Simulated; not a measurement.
# F3Pb2, a composed functional: a self-consistent calculation at fixed positions

Program: an electronic-structure code (development build), plane waves with its own PAW datasets. The cell is a crystal's, with a point defect. It was generated, and needn't be a real material.

## Input

Lengths are in Å, energies in eV and positions fractional. Keys for the starting density, mixing and convergence are left out.

```yaml
crystal:
  lattice:
    - [-2.873827, 0.036032, 2.816908]
    - [2.910335, -0.063436, 2.853416]
    - [-0.099468, 6.076497, -0.027404]
  atoms:
    - { symbol: F, position: [0.948423, 0.497171, 0.222924] }
    - { symbol: F, position: [0.011687, 0.538504, 0.730664] }
    - { symbol: F, position: [0.470043, 0.991747, 0.239869] }
    - { symbol: Pb, position: [0.968591, 0.045435, 0.02349] }
    - { symbol: Pb, position: [0.473637, 0.452653, 0.494351] }
kpoints:
  mp_grid: { grid: [5, 5, 3], shift: [0.0, 0.5, 0.0] }
magnetization:
  spin_polarized: false
scf:
  occupations: { method: methfessel_paxton, width: 0.0683 }
  lower_state_search: "off"
hamiltonian:
  pseudopotentials: { kind: paw }
  xc: { exchange: { rpw86: 0.53, pbe: 0.47 }, correlation: lda }
basis:
  ecutwfc: 420
```

## Result

- Free energy: -26561.3153 eV per cell, -5312.2631 eV per atom (its zero depends on the PAW datasets)
- Energy extrapolated to zero smearing: -26561.3155 eV per cell
- Valence electrons: 49
- k-points at the start of the run: 38
- Spin: not polarised

Electrons near each atom are the smooth valence density's integral over a sphere (radii in Å: F 0.96, Pb 1.40). The spheres may overlap, only waves up to 11 Å⁻¹ are summed, and the values aren't ionic charges.

| Atom | Electrons |
|---|---|
| F 1 | 6.75 |
| F 2 | 6.70 |
| F 3 | 6.72 |
| Pb 4 | 11.88 |
| Pb 5 | 11.83 |

Long-wave Fourier components of the smooth valence density, as its integral over the cell times exp(-iG·r), in electrons:

| h k l | d, Å | Re | Im |
|---|---|---|---|
| 0 0 1 | 6.074 | 0.62 | -8.59 |
| 0 1 0 | 4.074 | -5.92 | -3.72 |
| 1 0 0 | 4.023 | 5.81 | 0.64 |
| 0 1 -1 | 3.431 | 17.7 | 6.49 |
| 1 0 1 | 3.380 | 17.6 | 8.44 |
| 0 1 1 | 3.337 | 14.2 | -6.55 |
| 1 0 -1 | 3.328 | 14.7 | -1.92 |
| 0 0 2 | 3.037 | -1.34 | -5.53 |
| 1 -1 0 | 2.891 | -2.47 | -0.94 |
| 1 1 0 | 2.835 | -2.10 | 1.13 |
| 1 -1 1 | 2.645 | -2.20 | 7.44 |
| 1 1 -1 | 2.578 | 4.49 | -7.59 |
| 1 -1 -1 | 2.577 | -0.28 | -0.23 |
| 1 1 1 | 2.560 | -4.35 | -0.20 |

This state isn't known to be the ground state.
